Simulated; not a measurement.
# Tl3Sm3Mg3, PBE: a self-consistent calculation at fixed positions

Program: an electronic-structure code (development build), plane waves with its own PAW datasets. The cell is strained, with displaced atoms. It was generated, and needn't be a real material.

## Input

Lengths are in Å, energies in eV and positions fractional. Keys for the starting density, mixing and convergence are left out.

```yaml
crystal:
  lattice:
    - [3.924884, 6.755535, -0.061853]
    - [-3.84362, 6.708618, -0.057463]
    - [-0.002691, -0.042216, 4.847068]
  atoms:
    - { symbol: Tl, position: [0.327565, 0.344905, 0.466788] }
    - { symbol: Tl, position: [0.677401, 0.650833, 0.502831] }
    - { symbol: Tl, position: [0.013562, 0.98539, 0.989278] }
    - { symbol: Sm, position: [0.589468, 0.421262, 0.005884] }
    - { symbol: Sm, position: [0.421123, 0.004008, 0.984493] }
    - { symbol: Sm, position: [0.997099, 0.58766, 0.016369] }
    - { symbol: Mg, position: [0.251689, 0.739452, 0.499919] }
    - { symbol: Mg, position: [0.739678, 0.988723, 0.482405] }
    - { symbol: Mg, position: [0.989883, 0.248379, 0.48006] }
kpoints:
  mp_grid: { grid: [3, 3, 4], shift: [0.5, 0.0, 0.0] }
magnetization:
  spin_polarized: false
scf:
  occupations: { method: fermi_dirac }
  lower_state_search: "off"
hamiltonian:
  pseudopotentials: { kind: paw }
  xc: pbe
basis:
  ecutwfc: 420
```

## Result

- Free energy: -64826.4812 eV per cell, -7202.9424 eV per atom (its zero depends on the PAW datasets)
- Energy extrapolated to zero smearing: -64825.1886 eV per cell
- Valence electrons: 117
- k-points at the start of the run: 19
- Spin: not polarised

Electrons near each atom are the smooth valence density's integral over a sphere (radii in Å: Tl 1.40, Sm 1.40, Mg 1.40). The spheres may overlap, only waves up to 11 Å⁻¹ are summed, and the values aren't ionic charges.

| Atom | Electrons |
|---|---|
| Tl 1 | 11.45 |
| Tl 2 | 11.46 |
| Tl 3 | 11.41 |
| Sm 4 | 13.63 |
| Sm 5 | 13.63 |
| Sm 6 | 13.65 |
| Mg 7 | 8.89 |
| Mg 8 | 8.87 |
| Mg 9 | 8.87 |

Long-wave Fourier components of the smooth valence density, as its integral over the cell times exp(-iG·r), in electrons:

| h k l | d, Å | Re | Im |
|---|---|---|---|
| 1 0 0 | 6.764 | -0.64 | 0.81 |
| 1 1 0 | 6.731 | -1.23 | 0.38 |
| 0 1 0 | 6.693 | -3.25 | 1.82 |
| 0 0 1 | 4.846 | 1.23 | -3.76 |
| 1 1 -1 | 3.966 | -1.00 | -1.39 |
| 1 0 -1 | 3.958 | 1.82 | 0.60 |
| 0 1 -1 | 3.940 | 5.79 | -2.59 |
| 1 0 1 | 3.922 | 1.66 | -1.88 |
| 0 1 1 | 3.911 | 1.31 | 3.41 |
| 2 1 0 | 3.906 | 8.28 | 2.11 |
| 1 1 1 | 3.901 | 4.22 | 0.72 |
| 1 -1 0 | 3.884 | 4.85 | -6.06 |
| 1 2 0 | 3.865 | 1.38 | -2.51 |
| 2 0 0 | 3.382 | 10.0 | -1.19 |

This state isn't known to be the ground state.
